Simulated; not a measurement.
# Ir2P, r2SCANh: a self-consistent calculation at fixed positions

Program: an electronic-structure code (development build), plane waves with its own PAW datasets. The cell matches entry 1011371 of the Crystallography Open Database, at 0.968 times its volume per atom.

## Input

Lengths are in Å, energies in eV and positions fractional. Keys for the starting density, mixing and convergence are left out.

```yaml
crystal:
  lattice:
    - [0.0, 2.7380317, 2.7380317]
    - [2.7380317, 0.0, 2.7380317]
    - [2.7380317, 2.7380317, 0.0]
  atoms:
    - { symbol: Ir, position: [0.25, 0.25, 0.25], spin: 1.0 }
    - { symbol: Ir, position: [0.75, 0.75, 0.75], spin: 1.0 }
    - { symbol: P, position: [0.0, 0.0, 0.0] }
kpoints:
  mp_grid: { grid: [3, 3, 3], shift: [0, 0, 0] }
magnetization:
  spin_polarized: true
scf:
  occupations: { method: fermi_dirac, width: 0.016 }
hamiltonian:
  pseudopotentials: { kind: paw }
  xc: r2scanh
basis:
  ecutwfc: 500
```

## Result

The hybrid ran on the mesh above. Its free energy and density were then corrected to a 6×6×6 mesh, by adding the change that an r2SCAN run showed between the two meshes.

- Free energy: -24654.9347 eV per cell, -8218.3116 eV per atom (its zero depends on the PAW datasets)
- Valence electrons: 39
- Spin: collinear
- Total spin moment of the cell: about 0.0 μB

Electrons near each atom are the smooth valence density's integral over a sphere (radii in Å: Ir 1.40, P 1.39). The spheres may overlap, only waves up to 11 Å⁻¹ are summed, and the values aren't ionic charges. The spin moments are the program's own, from other spheres that don't overlap.

| Atom | Electrons | Spin moment, μB |
|---|---|---|
| Ir 1 | 16.51 | 0.02 |
| Ir 2 | 16.51 | 0.02 |
| P 3 | 5.94 | 0.01 |

Long-wave Fourier components of the smooth valence density, as its integral over the cell times exp(-iG·r), in electrons:

| h k l | d, Å | Re | Im |
|---|---|---|---|
| 0 0 1 | 3.162 | 1.91 | 0.00 |
| 0 1 0 | 3.162 | 1.91 | 0.00 |
| 1 0 0 | 3.162 | 1.91 | 0.00 |
| 1 1 1 | 3.162 | 1.91 | 0.00 |
| 0 1 1 | 2.738 | -16.8 | 0.00 |
| 1 0 1 | 2.738 | -16.8 | 0.00 |
| 1 1 0 | 2.738 | -16.7 | 0.00 |
| 0 1 -1 | 1.936 | 10.9 | 0.00 |
| 1 0 -1 | 1.936 | 10.9 | 0.00 |
| 1 1 2 | 1.936 | 10.9 | 0.00 |
| 1 2 1 | 1.936 | 10.9 | 0.00 |
| 1 -1 0 | 1.936 | 10.9 | 0.00 |
| 2 1 1 | 1.936 | 10.9 | 0.00 |
| 0 1 2 | 1.651 | -0.22 | 0.00 |

This state isn't known to be the ground state.
